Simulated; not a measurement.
# TlClO4, PBE: a self-consistent calculation at fixed positions

Program: an electronic-structure code (development build), plane waves with its own PAW datasets. The cell is disordered. It was generated, and needn't be a real material.

## Input

Lengths are in Å, energies in eV and positions fractional. Keys for the starting density, mixing and convergence are left out.

```yaml
crystal:
  lattice:
    - [4.755188, -0.66426, -0.213506]
    - [-1.028889, 4.906232, 0.646323]
    - [-0.722342, -0.364462, 4.9781]
  atoms:
    - { symbol: Tl, position: [0.034223, 0.219404, 0.079645] }
    - { symbol: Cl, position: [0.45093, 0.183658, 0.65248] }
    - { symbol: O, position: [0.341551, 0.823615, 0.050403] }
    - { symbol: O, position: [0.907563, 0.857208, 0.560067] }
    - { symbol: O, position: [0.394064, 0.676069, 0.496173] }
    - { symbol: O, position: [0.671443, 0.503284, 0.262757] }
kpoints:
  mp_grid: { grid: [4, 4, 4], shift: [0.0, 0.5, 0.5] }
magnetization:
  spin_polarized: false
scf:
  occupations: { method: fermi_dirac }
  lower_state_search: "off"
hamiltonian:
  pseudopotentials: { kind: paw }
  xc: pbe
basis:
  ecutwfc: 420
```

## Result

- Free energy: -14774.8559 eV per cell, -2462.4760 eV per atom (its zero depends on the PAW datasets)
- Energy extrapolated to zero smearing: -14774.6916 eV per cell
- Valence electrons: 44
- k-points at the start of the run: 32
- Spin: not polarised

Electrons near each atom are the smooth valence density's integral over a sphere (radii in Å: Tl 1.40, Cl 1.28, O 0.95). The spheres may overlap, only waves up to 11 Å⁻¹ are summed, and the values aren't ionic charges.

| Atom | Electrons |
|---|---|
| Tl 1 | 10.96 |
| Cl 2 | 5.86 |
| O 3 | 5.14 |
| O 4 | 5.11 |
| O 5 | 5.08 |
| O 6 | 5.13 |

Long-wave Fourier components of the smooth valence density, as its integral over the cell times exp(-iG·r), in electrons:

| h k l | d, Å | Re | Im |
|---|---|---|---|
| 0 0 1 | 4.963 | 0.04 | -5.52 |
| 0 1 0 | 4.749 | 1.98 | -0.53 |
| 1 0 0 | 4.462 | -0.62 | -3.62 |
| 1 -1 0 | 3.979 | 4.13 | 2.94 |
| 1 0 -1 | 3.611 | 4.85 | -1.95 |
| 0 1 1 | 3.479 | 1.52 | -2.47 |
| 0 1 -1 | 3.385 | 2.60 | -13.6 |
| 1 -1 -1 | 3.384 | -8.10 | 7.07 |
| 1 0 1 | 3.087 | 7.73 | -5.89 |
| 1 -1 1 | 2.884 | -1.80 | 4.24 |
| 1 1 0 | 2.818 | 5.76 | -8.83 |
| 1 1 -1 | 2.542 | 8.93 | -7.22 |
| 0 0 2 | 2.482 | 7.80 | -10.8 |
| 1 -2 0 | 2.463 | -0.78 | 4.13 |

This state isn't known to be the ground state.
